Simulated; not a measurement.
# Ge6NaYRb2, PBE with spin-orbit coupling: a self-consistent calculation at fixed positions

Program: an electronic-structure code (development build), plane waves with its own PAW datasets. The cell is a known structure type with other elements put in, at an estimated volume. It was generated, and needn't be a real material.

## Input

Lengths are in Å, energies in eV and positions fractional. Keys for the starting density, mixing and convergence are left out.

```yaml
crystal:
  lattice:
    - [0.0, 4.812888, 4.812888]
    - [4.812888, 0.0, 4.812888]
    - [4.812888, 4.812888, 0.0]
  atoms:
    - { symbol: Ge, position: [0.756, 0.244, 0.244] }
    - { symbol: Ge, position: [0.244, 0.756, 0.244] }
    - { symbol: Ge, position: [0.244, 0.756, 0.756] }
    - { symbol: Ge, position: [0.756, 0.244, 0.756] }
    - { symbol: Ge, position: [0.244, 0.244, 0.756] }
    - { symbol: Ge, position: [0.756, 0.756, 0.244] }
    - { symbol: Na, position: [0.5, 0.5, 0.5] }
    - { symbol: "Y", position: [0.0, 0.0, 0.0] }
    - { symbol: Rb, position: [0.25, 0.25, 0.25] }
    - { symbol: Rb, position: [0.75, 0.75, 0.75] }
kpoints:
  mp_grid: { grid: [3, 3, 3], shift: [0.0, 0.0, 0.0] }
magnetization:
  noncollinear: true
  spin_orbit: true
scf:
  occupations: { method: fermi_dirac }
hamiltonian:
  pseudopotentials: { kind: paw_fr }
  xc: pbe
basis:
  ecutwfc: 420
```

## Result

- Free energy: -37631.7353 eV per cell, -3763.1735 eV per atom (its zero depends on the PAW datasets)
- Energy extrapolated to zero smearing: -37631.6394 eV per cell
- Valence electrons: 122
- k-points at the start of the run: 4
- Spin: spinor wavefunctions, with every site's spin moment under 0.01 μB

Electrons near each atom are the smooth valence density's integral over a sphere (radii in Å: Ge 1.40, Na 1.40, Y 1.40, Rb 1.40). The spheres may overlap, only waves up to 11 Å⁻¹ are summed, and the values aren't ionic charges.

| Atom | Electrons |
|---|---|
| Ge 1 | 12.86 |
| Ge 2 | 12.86 |
| Ge 3 | 12.86 |
| Ge 4 | 12.86 |
| Ge 5 | 12.86 |
| Ge 6 | 12.86 |
| Na 7 | 9.11 |
| Y 8 | 10.21 |
| Rb 9 | 7.48 |
| Rb 10 | 7.48 |

Long-wave Fourier components of the smooth valence density, as its integral over the cell times exp(-iG·r), in electrons:

| h k l | d, Å | Re | Im |
|---|---|---|---|
| 0 0 1 | 5.557 | 3.47 | 0.00 |
| 0 1 0 | 5.557 | 3.47 | 0.00 |
| 1 0 0 | 5.557 | 3.47 | 0.00 |
| 1 1 1 | 5.557 | 3.47 | 0.00 |
| 0 1 1 | 4.813 | 26.8 | 0.00 |
| 1 0 1 | 4.813 | 26.8 | 0.00 |
| 1 1 0 | 4.813 | 26.8 | 0.00 |
| 1 2 1 | 3.403 | 2.34 | 0.00 |
| 2 1 1 | 3.403 | 2.34 | 0.00 |
| 0 1 -1 | 3.403 | 2.34 | 0.00 |
| 1 0 -1 | 3.403 | 2.34 | 0.00 |
| 1 1 2 | 3.403 | 2.34 | 0.00 |
| 1 -1 0 | 3.403 | 2.34 | 0.00 |
| 0 1 2 | 2.902 | -2.09 | 0.00 |

This state isn't known to be the ground state.
